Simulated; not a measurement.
# C2Fe2Sr, a composed functional: a self-consistent calculation at fixed positions

Program: an electronic-structure code (development build), plane waves with its own PAW datasets. The cell is a known structure type with other elements put in, then strained and with its atoms displaced. It was generated, and needn't be a real material.

## Input

Lengths are in Å, energies in eV and positions fractional. Keys for the starting density, mixing and convergence are left out.

```yaml
crystal:
  lattice:
    - [-0.027968, 3.613826, -0.035702]
    - [3.732345, -0.027968, -0.024382]
    - [1.883764, 1.839166, -4.77588]
  atoms:
    - { symbol: C, position: [0.355771, 0.372952, 0.259892] }
    - { symbol: C, position: [0.623995, 0.638373, 0.727371] }
    - { symbol: Fe, position: [0.748057, 0.242564, 0.499489] }
    - { symbol: Fe, position: [0.270413, 0.752358, 0.503104] }
    - { symbol: Sr, position: [0.986405, 0.99926, 0.99874] }
kpoints:
  mp_grid: { grid: [5, 5, 4], shift: [0.0, 0.0, 0.0] }
magnetization:
  spin_polarized: false
scf:
  occupations: { method: gaussian, width: 0.0471 }
  lower_state_search: "off"
hamiltonian:
  pseudopotentials: { kind: paw }
  xc:
    exchange: { pbe: { weight: 1.0, kappa: 1.132, mu: 0.1289 } }
    correlation: pbesol
basis:
  ecutwfc: 420
```

## Result

- Free energy: -12893.7644 eV per cell, -2578.7529 eV per atom (its zero depends on the PAW datasets)
- Energy extrapolated to zero smearing: -12893.7597 eV per cell
- Valence electrons: 50
- k-points at the start of the run: 51
- Spin: not polarised

Electrons near each atom are the smooth valence density's integral over a sphere (radii in Å: C 1.06, Fe 1.40, Sr 1.40). The spheres may overlap, only waves up to 11 Å⁻¹ are summed, and the values aren't ionic charges.

| Atom | Electrons |
|---|---|
| C 1 | 3.51 |
| C 2 | 3.55 |
| Fe 3 | 16.10 |
| Fe 4 | 16.12 |
| Sr 5 | 8.24 |

Long-wave Fourier components of the smooth valence density, as its integral over the cell times exp(-iG·r), in electrons:

| h k l | d, Å | Re | Im |
|---|---|---|---|
| 0 0 1 | 4.745 | -21.3 | 0.26 |
| 0 1 1 | 3.489 | 0.87 | 0.05 |
| 0 1 0 | 3.457 | 2.64 | 0.16 |
| 1 0 1 | 3.399 | 3.84 | 0.01 |
| 1 0 0 | 3.355 | 0.13 | 0.34 |
| 1 -1 0 | 2.616 | -13.2 | 2.27 |
| 1 1 1 | 2.576 | -13.1 | 1.68 |
| 0 1 2 | 2.429 | 7.26 | 0.19 |
| 1 0 2 | 2.404 | 4.17 | 0.86 |
| 0 1 -1 | 2.397 | 5.64 | -0.22 |
| 0 0 2 | 2.372 | 19.4 | -0.54 |
| 1 0 -1 | 2.357 | 7.00 | 0.25 |
| 1 -1 1 | 2.296 | 21.7 | -1.34 |
| 1 1 2 | 2.286 | 21.5 | -0.82 |

This state isn't known to be the ground state.
